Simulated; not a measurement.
# Ge3Pd3Mn3, PBE with spin-orbit coupling: a self-consistent calculation at fixed positions

Program: an electronic-structure code (development build), plane waves with its own PAW datasets. The cell matches entry 1535991 of the Crystallography Open Database, at 1.022 times its volume per atom.

## Input

Lengths are in Å, energies in eV and positions fractional. Keys for the starting density, mixing and convergence are left out.

```yaml
crystal:
  lattice:
    - [3.344217, 5.792352, 0.0]
    - [-3.344217, 5.792352, 0.0]
    - [0.0, 0.0, 3.603635]
  atoms:
    - { symbol: Ge, position: [0.3333, 0.3334, 0.0] }
    - { symbol: Ge, position: [0.6667, 0.6666, 0.0] }
    - { symbol: Ge, position: [0.0, 0.0, 0.5] }
    - { symbol: Pd, position: [0.2589, 0.7411, 0.0] }
    - { symbol: Pd, position: [0.7411, 0.0, 0.0] }
    - { symbol: Pd, position: [0.0, 0.2589, 0.0] }
    - { symbol: Mn, position: [0.5914, 0.4086, 0.5] }
    - { symbol: Mn, position: [0.4086, 0.0, 0.5] }
    - { symbol: Mn, position: [0.0, 0.5914, 0.5] }
kpoints:
  mp_grid: { grid: [3, 3, 5], shift: [0.0, 0.0, 0.0] }
magnetization:
  noncollinear: true
  spin_orbit: true
scf:
  occupations: { method: fermi_dirac }
hamiltonian:
  pseudopotentials: { kind: paw_fr }
  xc: pbe
basis:
  ecutwfc: 420
```

## Result

- Free energy: -45505.7227 eV per cell, -5056.1914 eV per atom (its zero depends on the PAW datasets)
- Energy extrapolated to zero smearing: -45505.4196 eV per cell
- Valence electrons: 141
- k-points at the start of the run: 12
- Spin: spinor wavefunctions, with every site's spin moment under 0.01 μB

Electrons near each atom are the smooth valence density's integral over a sphere (radii in Å: Ge 1.40, Pd 1.40, Mn 1.40). The spheres may overlap, only waves up to 11 Å⁻¹ are summed, and the values aren't ionic charges.

| Atom | Electrons |
|---|---|
| Ge 1 | 13.14 |
| Ge 2 | 13.14 |
| Ge 3 | 13.39 |
| Pd 4 | 17.48 |
| Pd 5 | 17.48 |
| Pd 6 | 17.48 |
| Mn 7 | 14.24 |
| Mn 8 | 14.24 |
| Mn 9 | 14.24 |

Long-wave Fourier components of the smooth valence density, as its integral over the cell times exp(-iG·r), in electrons:

| h k l | d, Å | Re | Im |
|---|---|---|---|
| 0 1 0 | 5.792 | 4.97 | 0.00 |
| 1 0 0 | 5.792 | 4.98 | 0.00 |
| 1 1 0 | 5.792 | 4.98 | 0.00 |
| 0 0 1 | 3.604 | 15.7 | 0.00 |
| 1 2 0 | 3.344 | 2.68 | 4.47 |
| 1 -1 0 | 3.344 | 2.68 | 4.47 |
| 2 1 0 | 3.344 | 2.68 | -4.47 |
| 0 1 1 | 3.060 | -1.90 | 0.00 |
| 0 1 -1 | 3.060 | -1.90 | 0.00 |
| 1 0 1 | 3.060 | -1.89 | 0.00 |
| 1 0 -1 | 3.060 | -1.89 | 0.00 |
| 1 1 1 | 3.060 | -1.89 | 0.00 |
| 1 1 -1 | 3.060 | -1.89 | 0.00 |
| 0 2 0 | 2.896 | 7.28 | 0.00 |

A later search on this cell and these settings reached a state 413 meV per atom lower, so the state above isn't the ground state.
